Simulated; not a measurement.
# KCrF6Cs2, PBEsol: a self-consistent calculation at fixed positions

Program: an electronic-structure code (development build), plane waves with its own PAW datasets. The cell matches entry 1532263 of the Crystallography Open Database, at 1.020 times its volume per atom.

## Input

Lengths are in Å, energies in eV and positions fractional. Keys for the starting density, mixing and convergence are left out.

```yaml
crystal:
  lattice:
    - [0.0, 4.531781, 4.531781]
    - [4.531781, 0.0, 4.531781]
    - [4.531781, 4.531781, 0.0]
  atoms:
    - { symbol: K, position: [0.5, 0.5, 0.5] }
    - { symbol: Cr, position: [0.0, 0.0, 0.0] }
    - { symbol: F, position: [0.785, 0.215, 0.215] }
    - { symbol: F, position: [0.215, 0.785, 0.215] }
    - { symbol: F, position: [0.215, 0.785, 0.785] }
    - { symbol: F, position: [0.785, 0.215, 0.785] }
    - { symbol: F, position: [0.215, 0.215, 0.785] }
    - { symbol: F, position: [0.785, 0.785, 0.215] }
    - { symbol: Cs, position: [0.25, 0.25, 0.25] }
    - { symbol: Cs, position: [0.75, 0.75, 0.75] }
kpoints:
  mp_grid: { grid: [4, 4, 4], shift: [0.0, 0.0, 0.0] }
magnetization:
  spin_polarized: false
scf:
  occupations: { method: cold, width: 0.0214 }
  lower_state_search: "off"
hamiltonian:
  pseudopotentials: { kind: paw }
  xc: pbesol
basis:
  ecutwfc: 420
```

## Result

- Free energy: -20848.7993 eV per cell, -2084.8799 eV per atom (its zero depends on the PAW datasets)
- Energy extrapolated to zero smearing: -20848.7975 eV per cell
- Valence electrons: 83
- k-points at the start of the run: 8
- Spin: not polarised

Electrons near each atom are the smooth valence density's integral over a sphere (radii in Å: K 1.40, Cr 1.40, F 0.96, Cs 1.40). The spheres may overlap, only waves up to 11 Å⁻¹ are summed, and the values aren't ionic charges.

| Atom | Electrons |
|---|---|
| K 1 | 7.89 |
| Cr 2 | 14.06 |
| F 3 | 6.69 |
| F 4 | 6.69 |
| F 5 | 6.69 |
| F 6 | 6.69 |
| F 7 | 6.69 |
| F 8 | 6.69 |
| Cs 9 | 6.69 |
| Cs 10 | 6.69 |

Long-wave Fourier components of the smooth valence density, as its integral over the cell times exp(-iG·r), in electrons:

| h k l | d, Å | Re | Im |
|---|---|---|---|
| 0 0 1 | 5.233 | 13.3 | 0.00 |
| 0 1 0 | 5.233 | 13.3 | 0.00 |
| 1 0 0 | 5.233 | 13.3 | 0.00 |
| 1 1 1 | 5.233 | 13.3 | 0.00 |
| 0 1 1 | 4.532 | 21.2 | 0.00 |
| 1 0 1 | 4.532 | 21.2 | 0.00 |
| 1 1 0 | 4.532 | 21.2 | 0.00 |
| 1 2 1 | 3.204 | 12.5 | 0.00 |
| 2 1 1 | 3.204 | 12.5 | 0.00 |
| 0 1 -1 | 3.204 | 12.5 | 0.00 |
| 1 0 -1 | 3.204 | 12.5 | 0.00 |
| 1 1 2 | 3.204 | 12.5 | 0.00 |
| 1 -1 0 | 3.204 | 12.5 | 0.00 |
| 0 1 2 | 2.733 | 2.19 | 0.00 |

This state isn't known to be the ground state.
